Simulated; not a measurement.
# Sb2Te3, a composed functional: a self-consistent calculation at fixed positions

Program: an electronic-structure code (development build), plane waves with its own PAW datasets. The cell is a known structure type with other elements put in, at an estimated volume. It was generated, and needn't be a real material.

## Input

Lengths are in Å, energies in eV and positions fractional. Keys for the starting density, mixing and convergence are left out.

```yaml
crystal:
  lattice:
    - [4.348477, 0.0, 0.0]
    - [-2.174239, 3.765894, 0.0]
    - [-2.174239, 1.255298, 10.078701]
  atoms:
    - { symbol: Sb, position: [0.4, 0.6, 0.2] }
    - { symbol: Sb, position: [0.6, 0.4, 0.8] }
    - { symbol: Te, position: [0.0, 0.0, 0.0] }
    - { symbol: Te, position: [0.2095, 0.7905, 0.6285] }
    - { symbol: Te, position: [0.7905, 0.2095, 0.3715] }
kpoints:
  mp_grid: { grid: [5, 5, 2], shift: [0.0, 0.0, 0.5] }
magnetization:
  spin_polarized: false
scf:
  occupations: { method: fermi_dirac, width: 0.0346 }
  lower_state_search: "off"
hamiltonian:
  pseudopotentials: { kind: paw }
  xc:
    exchange: { pbe: { weight: 1.0, kappa: 0.769, mu: 0.1716 } }
    correlation: lda
basis:
  ecutwfc: 420
```

## Result

- Free energy: -33986.9342 eV per cell, -6797.3868 eV per atom (its zero depends on the PAW datasets)
- Energy extrapolated to zero smearing: -33986.9342 eV per cell
- Valence electrons: 78
- k-points at the start of the run: 15
- Spin: not polarised

Electrons near each atom are the smooth valence density's integral over a sphere (radii in Å: Sb 1.40, Te 1.40). The spheres may overlap, only waves up to 11 Å⁻¹ are summed, and the values aren't ionic charges.

| Atom | Electrons |
|---|---|
| Sb 1 | 12.92 |
| Sb 2 | 12.92 |
| Te 3 | 14.10 |
| Te 4 | 14.05 |
| Te 5 | 14.05 |

Long-wave Fourier components of the smooth valence density, as its integral over the cell times exp(-iG·r), in electrons:

| h k l | d, Å | Re | Im |
|---|---|---|---|
| 0 0 1 | 10.079 | 2.95 | 0.00 |
| 0 0 2 | 5.039 | -7.56 | 0.00 |
| 0 1 0 | 3.737 | -0.04 | 0.00 |
| 1 0 0 | 3.737 | -0.04 | 0.00 |
| 1 -1 -1 | 3.737 | -0.04 | 0.00 |
| 0 1 1 | 3.654 | -1.86 | 0.00 |
| 1 0 -1 | 3.654 | -1.86 | 0.00 |
| 1 -1 0 | 3.654 | -1.86 | 0.00 |
| 0 1 -1 | 3.371 | 5.59 | 0.00 |
| 1 0 1 | 3.371 | 5.59 | 0.00 |
| 1 -1 -2 | 3.371 | 5.60 | 0.00 |
| 0 0 3 | 3.360 | 10.3 | 0.00 |
| 0 1 2 | 3.197 | 47.5 | 0.00 |
| 1 0 -2 | 3.197 | 47.5 | 0.00 |

This state isn't known to be the ground state.
